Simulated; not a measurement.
# Ge4Te4, a composed functional: a self-consistent calculation at fixed positions

Program: an electronic-structure code (development build), plane waves with its own PAW datasets. The cell matches entry 2108392 of the Crystallography Open Database, at 1.008 times its volume per atom.

## Input

Lengths are in Å, energies in eV and positions fractional. Keys for the starting density, mixing and convergence are left out.

```yaml
crystal:
  lattice:
    - [7.38731091, 0.0, 0.0]
    - [0.0, 3.93465282, 0.0]
    - [0.0, 0.0, 5.71215872]
  atoms:
    - { symbol: Ge, position: [0.0703, 0.25, 0.8267] }
    - { symbol: Ge, position: [0.4297, 0.75, 0.3267] }
    - { symbol: Ge, position: [0.5703, 0.25, 0.6733] }
    - { symbol: Ge, position: [0.9297, 0.75, 0.1733] }
    - { symbol: Te, position: [0.1716, 0.25, 0.37428] }
    - { symbol: Te, position: [0.3284, 0.75, 0.87428] }
    - { symbol: Te, position: [0.6716, 0.25, 0.12572] }
    - { symbol: Te, position: [0.8284, 0.75, 0.62572] }
kpoints:
  mp_grid: { grid: [3, 5, 3], shift: [0.5, 0.5, 0.5] }
magnetization:
  spin_polarized: false
scf:
  occupations: { method: gaussian, width: 0.0136 }
  lower_state_search: "off"
hamiltonian:
  pseudopotentials: { kind: paw }
  xc: { exchange: r2scan, correlation: pbe }
basis:
  ecutwfc: 500
```

## Result

- Free energy: -45184.2180 eV per cell, -5648.0273 eV per atom (its zero depends on the PAW datasets)
- Energy extrapolated to zero smearing: -45184.2180 eV per cell
- Valence electrons: 120
- k-points at the start of the run: 12
- Spin: not polarised

Electrons near each atom are the smooth valence density's integral over a sphere (radii in Å: Ge 1.40, Te 1.40). The spheres may overlap, only waves up to 11 Å⁻¹ are summed, and the values aren't ionic charges.

| Atom | Electrons |
|---|---|
| Ge 1 | 12.91 |
| Ge 2 | 12.91 |
| Ge 3 | 12.91 |
| Ge 4 | 12.91 |
| Te 5 | 14.26 |
| Te 6 | 14.26 |
| Te 7 | 14.26 |
| Te 8 | 14.26 |

Long-wave Fourier components of the smooth valence density, as its integral over the cell times exp(-iG·r), in electrons:

| h k l | d, Å | Re | Im |
|---|---|---|---|
| 1 0 1 | 4.519 | 3.04 | 0.00 |
| 1 0 -1 | 4.519 | 3.04 | 0.00 |
| 2 0 0 | 3.694 | 2.90 | 0.00 |
| 0 1 1 | 3.240 | 7.14 | 0.00 |
| 0 1 -1 | 3.240 | -7.14 | 0.00 |
| 2 0 1 | 3.102 | 3.96 | 0.00 |
| 2 0 -1 | 3.102 | -3.96 | 0.00 |
| 1 1 1 | 2.967 | 15.6 | 0.00 |
| 1 1 -1 | 2.967 | 15.6 | 0.00 |
| 1 -1 1 | 2.967 | -15.6 | 0.00 |
| 1 -1 -1 | 2.967 | -15.6 | 0.00 |
| 0 0 2 | 2.856 | -21.7 | 0.00 |
| 2 1 0 | 2.693 | -56.2 | 0.00 |
| 2 -1 0 | 2.693 | 56.2 | 0.00 |

This state isn't known to be the ground state.
